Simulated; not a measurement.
# Mo2Mn2O8, r2SCAN: a self-consistent calculation at fixed positions

Program: an electronic-structure code (development build), plane waves with its own PAW datasets. The cell is a known structure type with other elements put in, at an estimated volume. It was generated, and needn't be a real material.

## Input

Lengths are in Å, energies in eV and positions fractional. Keys for the starting density, mixing and convergence are left out.

```yaml
crystal:
  lattice:
    - [4.51450013, 0.0, 0.0]
    - [0.01515756, 5.42791566, 0.0]
    - [0.2763069, -0.04396198, 4.94193604]
  atoms:
    - { symbol: Mo, position: [0.0, 0.1867, 0.25] }
    - { symbol: Mo, position: [0.0, 0.8133, 0.75] }
    - { symbol: Mn, position: [0.5, 0.6701, 0.25] }
    - { symbol: Mn, position: [0.5, 0.3299, 0.75] }
    - { symbol: O, position: [0.253, 0.397, 0.3852] }
    - { symbol: O, position: [0.747, 0.397, 0.1148] }
    - { symbol: O, position: [0.747, 0.603, 0.6148] }
    - { symbol: O, position: [0.253, 0.603, 0.8852] }
    - { symbol: O, position: [0.226, 0.897, 0.4263] }
    - { symbol: O, position: [0.774, 0.897, 0.0737] }
    - { symbol: O, position: [0.774, 0.103, 0.5737] }
    - { symbol: O, position: [0.226, 0.103, 0.9263] }
kpoints:
  mp_grid: { grid: [4, 4, 4], shift: [0.5, 0.5, 0.5] }
magnetization:
  spin_polarized: false
scf:
  occupations: { method: fermi_dirac }
  lower_state_search: "off"
hamiltonian:
  pseudopotentials: { kind: paw }
  xc: r2scan
basis:
  ecutwfc: 500
```

## Result

- Free energy: -22291.2603 eV per cell, -1857.6050 eV per atom (its zero depends on the PAW datasets)
- Energy extrapolated to zero smearing: -22291.0827 eV per cell
- Valence electrons: 106
- k-points at the start of the run: 32
- Spin: not polarised

Electrons near each atom are the smooth valence density's integral over a sphere (radii in Å: Mo 1.40, Mn 1.40, O 0.95). The spheres may overlap, only waves up to 11 Å⁻¹ are summed, and the values aren't ionic charges.

| Atom | Electrons |
|---|---|
| Mo 1 | 14.06 |
| Mo 2 | 14.06 |
| Mn 3 | 15.10 |
| Mn 4 | 15.10 |
| O 5 | 5.83 |
| O 6 | 5.84 |
| O 7 | 5.83 |
| O 8 | 5.84 |
| O 9 | 5.83 |
| O 10 | 5.83 |
| O 11 | 5.83 |
| O 12 | 5.83 |

Long-wave Fourier components of the smooth valence density, as its integral over the cell times exp(-iG·r), in electrons:

| h k l | d, Å | Re | Im |
|---|---|---|---|
| 0 1 0 | 5.428 | -3.87 | 0.00 |
| 1 0 0 | 4.507 | -1.60 | 0.00 |
| 0 1 -1 | 3.671 | -1.07 | 0.00 |
| 0 1 1 | 3.638 | 1.11 | 0.00 |
| 1 1 0 | 3.473 | 19.8 | 0.00 |
| 1 -1 0 | 3.462 | 19.8 | 0.00 |
| 1 -1 1 | 2.902 | 31.7 | 0.00 |
| 1 1 1 | 2.893 | -31.6 | 0.00 |
| 1 1 -1 | 2.793 | 27.9 | 0.00 |
| 1 -1 -1 | 2.773 | -27.7 | 0.00 |
| 0 2 0 | 2.714 | -10.8 | 0.00 |
| 0 0 2 | 2.471 | -19.0 | 0.00 |
| 0 2 -1 | 2.388 | 7.19 | 0.00 |
| 0 2 1 | 2.370 | -7.14 | 0.00 |

This state isn't known to be the ground state.
